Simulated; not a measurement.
# KCd7S8, PBEsol: a self-consistent calculation at fixed positions

Program: an electronic-structure code (development build), plane waves with its own PAW datasets. The cell is a crystal's, with a point defect. It was generated, and needn't be a real material.

## Input

Lengths are in Å, energies in eV and positions fractional. Keys for the starting density, mixing and convergence are left out.

```yaml
crystal:
  lattice:
    - [0.0, 5.77957327, 5.77957327]
    - [5.77957327, 0.0, 5.77957327]
    - [5.77957327, 5.77957327, 0.0]
  atoms:
    - { symbol: K, position: [0.0, 0.0, 0.0], spin: 0.6 }
    - { symbol: Cd, position: [0.0, 0.0, 0.5], spin: 0.6 }
    - { symbol: Cd, position: [0.0, 0.5, 0.0], spin: 0.6 }
    - { symbol: Cd, position: [0.0, 0.5, 0.5], spin: 0.6 }
    - { symbol: Cd, position: [0.5, 0.0, 0.0], spin: 0.6 }
    - { symbol: Cd, position: [0.5, 0.0, 0.5], spin: 0.6 }
    - { symbol: Cd, position: [0.5, 0.5, 0.0], spin: 0.6 }
    - { symbol: Cd, position: [0.5, 0.5, 0.5], spin: 0.6 }
    - { symbol: S, position: [0.125, 0.125, 0.125], spin: -1.0 }
    - { symbol: S, position: [0.125, 0.125, 0.625], spin: -1.0 }
    - { symbol: S, position: [0.125, 0.625, 0.125], spin: 1.0 }
    - { symbol: S, position: [0.125, 0.625, 0.625], spin: 0.6 }
    - { symbol: S, position: [0.625, 0.125, 0.125], spin: 1.0 }
    - { symbol: S, position: [0.625, 0.125, 0.625], spin: 0.6 }
    - { symbol: S, position: [0.625, 0.625, 0.125], spin: 0.6 }
    - { symbol: S, position: [0.625, 0.625, 0.625], spin: 0.6 }
kpoints:
  mp_grid: { grid: [3, 3, 3], shift: [0.0, 0.0, 0.0] }
magnetization:
  spin_polarized: true
scf:
  occupations: { method: gaussian, width: 0.0571 }
  lower_state_search: "off"
hamiltonian:
  pseudopotentials: { kind: paw }
  xc: pbesol
basis:
  ecutwfc: 420
```

## Result

- Free energy: -65890.9653 eV per cell, -4118.1853 eV per atom (its zero depends on the PAW datasets)
- Valence electrons: 197
- Spin: collinear
- Total spin moment of the cell: about -0.9 μB

Electrons near each atom are the smooth valence density's integral over a sphere (radii in Å: K 1.40, Cd 1.40, S 1.32). The spheres may overlap, only waves up to 11 Å⁻¹ are summed, and the values aren't ionic charges. The spin moments are the program's own, from other spheres that don't overlap.

| Atom | Electrons | Spin moment, μB |
|---|---|---|
| K 1 | 8.27 | -0.03 |
| Cd 2 | 18.82 | -0.01 |
| Cd 3 | 18.82 | -0.01 |
| Cd 4 | 18.82 | -0.01 |
| Cd 5 | 18.82 | -0.01 |
| Cd 6 | 18.82 | -0.01 |
| Cd 7 | 18.82 | -0.01 |
| Cd 8 | 18.82 | 0.00 |
| S 9 | 5.37 | -0.13 |
| S 10 | 5.37 | -0.13 |
| S 11 | 5.37 | -0.13 |
| S 12 | 5.38 | -0.02 |
| S 13 | 5.37 | -0.13 |
| S 14 | 5.38 | -0.02 |
| S 15 | 5.38 | -0.02 |
| S 16 | 5.38 | -0.02 |

Long-wave Fourier components of the smooth valence density, as its integral over the cell times exp(-iG·r), in electrons:

| h k l | d, Å | Re | Im |
|---|---|---|---|
| 1 1 1 | 6.674 | -10.3 | 0.08 |
| 0 0 1 | 6.674 | -10.3 | -0.08 |
| 0 1 0 | 6.674 | -10.3 | -0.08 |
| 1 0 0 | 6.674 | -10.3 | -0.08 |
| 0 1 1 | 5.780 | -10.2 | 0.00 |
| 1 0 1 | 5.780 | -10.2 | 0.00 |
| 1 1 0 | 5.780 | -10.2 | 0.00 |
| 0 1 -1 | 4.087 | -9.37 | 0.00 |
| 1 0 -1 | 4.087 | -9.37 | 0.00 |
| 1 1 2 | 4.087 | -9.37 | 0.00 |
| 1 2 1 | 4.087 | -9.37 | 0.00 |
| 1 -1 0 | 4.087 | -9.37 | 0.00 |
| 2 1 1 | 4.087 | -9.37 | 0.00 |
| 0 1 2 | 3.485 | -8.94 | 0.01 |

This state isn't known to be the ground state.
